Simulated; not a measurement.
# Fe2Ti2O6, PBE +U: a self-consistent calculation at fixed positions

Program: an electronic-structure code (development build), plane waves with its own PAW datasets. The cell matches entry 9000907 of the Crystallography Open Database, at 1.021 times its volume per atom.

## Input

Lengths are in Å, energies in eV and positions fractional. Keys for the starting density, mixing and convergence are left out.

```yaml
crystal:
  lattice:
    - [2.57187128, 1.48486797, 4.74252461]
    - [-2.57187128, 1.48486797, 4.74252461]
    - [0.0, -2.96974602, 4.74252461]
  atoms:
    - { symbol: Fe, position: [0.35605, 0.35605, 0.35605] }
    - { symbol: Fe, position: [0.64395, 0.64395, 0.64395] }
    - { symbol: Ti, position: [0.14676, 0.14676, 0.14676] }
    - { symbol: Ti, position: [0.85324, 0.85324, 0.85324] }
    - { symbol: O, position: [0.56275, 0.95115, 0.22047] }
    - { symbol: O, position: [0.22047, 0.56275, 0.95115] }
    - { symbol: O, position: [0.95115, 0.22047, 0.56275] }
    - { symbol: O, position: [0.43725, 0.04885, 0.77953] }
    - { symbol: O, position: [0.77953, 0.43725, 0.04885] }
    - { symbol: O, position: [0.04885, 0.77953, 0.43725] }
kpoints:
  mp_grid: { grid: [4, 4, 4], shift: [0.0, 0.0, 0.0] }
magnetization:
  spin_polarized: true
scf:
  occupations: { method: gaussian, width: 0.0368 }
hamiltonian:
  pseudopotentials: { kind: paw }
  xc: pbe
  hubbard:
    projectors: all-electron-ortho-atomic
    sites:
      - { species: Fe, l: d, u_eff: 3.15 }
      - { species: Ti, l: d, u_eff: 4.26 }
      - { species: O, l: p, u_eff: 3.88 }
basis:
  ecutwfc: 420
```

## Result

- Free energy: -17354.2787 eV per cell, -1735.4279 eV per atom (its zero depends on the PAW datasets)
- Energy extrapolated to zero smearing: -17354.2787 eV per cell
- Valence electrons: 92
- k-points at the start of the run: 36 (the crystal's symmetry wasn't imposed)
- Spin: collinear
- Total spin moment of the cell: about 8.0 μB

Electrons near each atom are the smooth valence density's integral over a sphere (radii in Å: Fe 1.40, Ti 1.40, O 0.95). The spheres may overlap, only waves up to 11 Å⁻¹ are summed, and the values aren't ionic charges. The spin moments are the program's own, from other spheres that don't overlap.

| Atom | Electrons | Spin moment, μB |
|---|---|---|
| Fe 1 | 15.25 | 3.45 |
| Fe 2 | 15.24 | 3.46 |
| Ti 3 | 11.72 | 0.04 |
| Ti 4 | 11.72 | 0.04 |
| O 5 | 5.82 | 0.04 |
| O 6 | 5.81 | 0.04 |
| O 7 | 5.81 | 0.04 |
| O 8 | 5.81 | 0.04 |
| O 9 | 5.81 | 0.04 |
| O 10 | 5.81 | 0.04 |

Long-wave Fourier components of the smooth valence density, as its integral over the cell times exp(-iG·r), in electrons:

| h k l | d, Å | Re | Im |
|---|---|---|---|
| 1 1 1 | 4.742 | 4.27 | 0.00 |
| 0 0 1 | 4.251 | -3.33 | 0.04 |
| 0 1 0 | 4.251 | -3.32 | -0.03 |
| 1 0 0 | 4.251 | -3.30 | -0.01 |
| 0 1 1 | 3.776 | -13.6 | -0.02 |
| 1 0 1 | 3.776 | -13.6 | -0.04 |
| 1 1 0 | 3.776 | -13.6 | 0.06 |
| 1 1 2 | 2.780 | -28.2 | 0.07 |
| 1 2 1 | 2.780 | -28.2 | -0.06 |
| 2 1 1 | 2.780 | -28.1 | -0.03 |
| 0 1 -1 | 2.572 | 21.3 | 0.01 |
| 1 0 -1 | 2.572 | 21.2 | 0.01 |
| 1 -1 0 | 2.572 | 21.2 | 0.00 |
| 1 2 2 | 2.398 | 1.36 | -0.02 |

This state isn't known to be the ground state.
